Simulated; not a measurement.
# Na4O8Ga4, PBE: a self-consistent calculation at fixed positions

Program: an electronic-structure code (development build), plane waves with its own PAW datasets. The cell matches entry 1535667 of the Crystallography Open Database, at 0.981 times its volume per atom.

## Input

Lengths are in Å, energies in eV and positions fractional. Keys for the starting density, mixing and convergence are left out.

```yaml
crystal:
  lattice:
    - [5.462145, 0.0, 0.0]
    - [0.0, 7.159006, 0.0]
    - [0.0, 0.0, 5.263449]
  atoms:
    - { symbol: Na, position: [0.5659, 0.8769, 0.0111] }
    - { symbol: Na, position: [0.4341, 0.1231, 0.5111] }
    - { symbol: Na, position: [0.9341, 0.3769, 0.5111] }
    - { symbol: Na, position: [0.0659, 0.6231, 0.0111] }
    - { symbol: O, position: [0.3847, 0.1649, 0.08] }
    - { symbol: O, position: [0.6153, 0.8351, 0.58] }
    - { symbol: O, position: [0.1153, 0.6649, 0.58] }
    - { symbol: O, position: [0.8847, 0.3351, 0.08] }
    - { symbol: O, position: [0.9636, 0.9136, 0.1584] }
    - { symbol: O, position: [0.0364, 0.0864, 0.6584] }
    - { symbol: O, position: [0.5364, 0.4136, 0.6584] }
    - { symbol: O, position: [0.4636, 0.5864, 0.1584] }
    - { symbol: Ga, position: [0.0633, 0.126, 0.0] }
    - { symbol: Ga, position: [0.9367, 0.874, 0.5] }
    - { symbol: Ga, position: [0.4367, 0.626, 0.5] }
    - { symbol: Ga, position: [0.5633, 0.374, 0.0] }
kpoints:
  mp_grid: { grid: [4, 3, 4], shift: [0.0, 0.0, 0.5] }
magnetization:
  spin_polarized: false
scf:
  occupations: { method: fermi_dirac }
  lower_state_search: "off"
hamiltonian:
  pseudopotentials: { kind: paw }
  xc: pbe
basis:
  ecutwfc: 420
```

## Result

- Free energy: -25626.7534 eV per cell, -1601.6721 eV per atom (its zero depends on the PAW datasets)
- Energy extrapolated to zero smearing: -25626.7534 eV per cell
- Valence electrons: 136
- k-points at the start of the run: 12
- Spin: not polarised

Electrons near each atom are the smooth valence density's integral over a sphere (radii in Å: Na 1.40, O 0.95, Ga 1.40). The spheres may overlap, only waves up to 11 Å⁻¹ are summed, and the values aren't ionic charges.

| Atom | Electrons |
|---|---|
| Na 1 | 8.48 |
| Na 2 | 8.48 |
| Na 3 | 8.48 |
| Na 4 | 8.48 |
| O 5 | 5.77 |
| O 6 | 5.77 |
| O 7 | 5.77 |
| O 8 | 5.77 |
| O 9 | 5.77 |
| O 10 | 5.77 |
| O 11 | 5.77 |
| O 12 | 5.77 |
| Ga 13 | 13.57 |
| Ga 14 | 13.57 |
| Ga 15 | 13.57 |
| Ga 16 | 13.57 |

Long-wave Fourier components of the smooth valence density, as its integral over the cell times exp(-iG·r), in electrons:

| h k l | d, Å | Re | Im |
|---|---|---|---|
| 1 1 0 | 4.343 | 17.1 | 0.00 |
| 1 -1 0 | 4.343 | 17.1 | 0.00 |
| 0 1 1 | 4.241 | 1.87 | -18.8 |
| 0 1 -1 | 4.241 | -1.87 | -18.8 |
| 0 2 0 | 3.579 | -0.09 | 0.00 |
| 1 1 1 | 3.350 | 0.61 | -5.96 |
| 1 1 -1 | 3.350 | -0.61 | -5.96 |
| 1 -1 1 | 3.350 | 0.61 | -5.96 |
| 1 -1 -1 | 3.350 | -0.61 | -5.96 |
| 1 2 0 | 2.994 | -39.0 | 0.00 |
| 1 -2 0 | 2.994 | 39.0 | 0.00 |
| 2 0 0 | 2.731 | 58.8 | 0.00 |
| 0 0 2 | 2.632 | 60.5 | -32.8 |
| 1 2 1 | 2.602 | 15.5 | -36.4 |

This state isn't known to be the ground state.
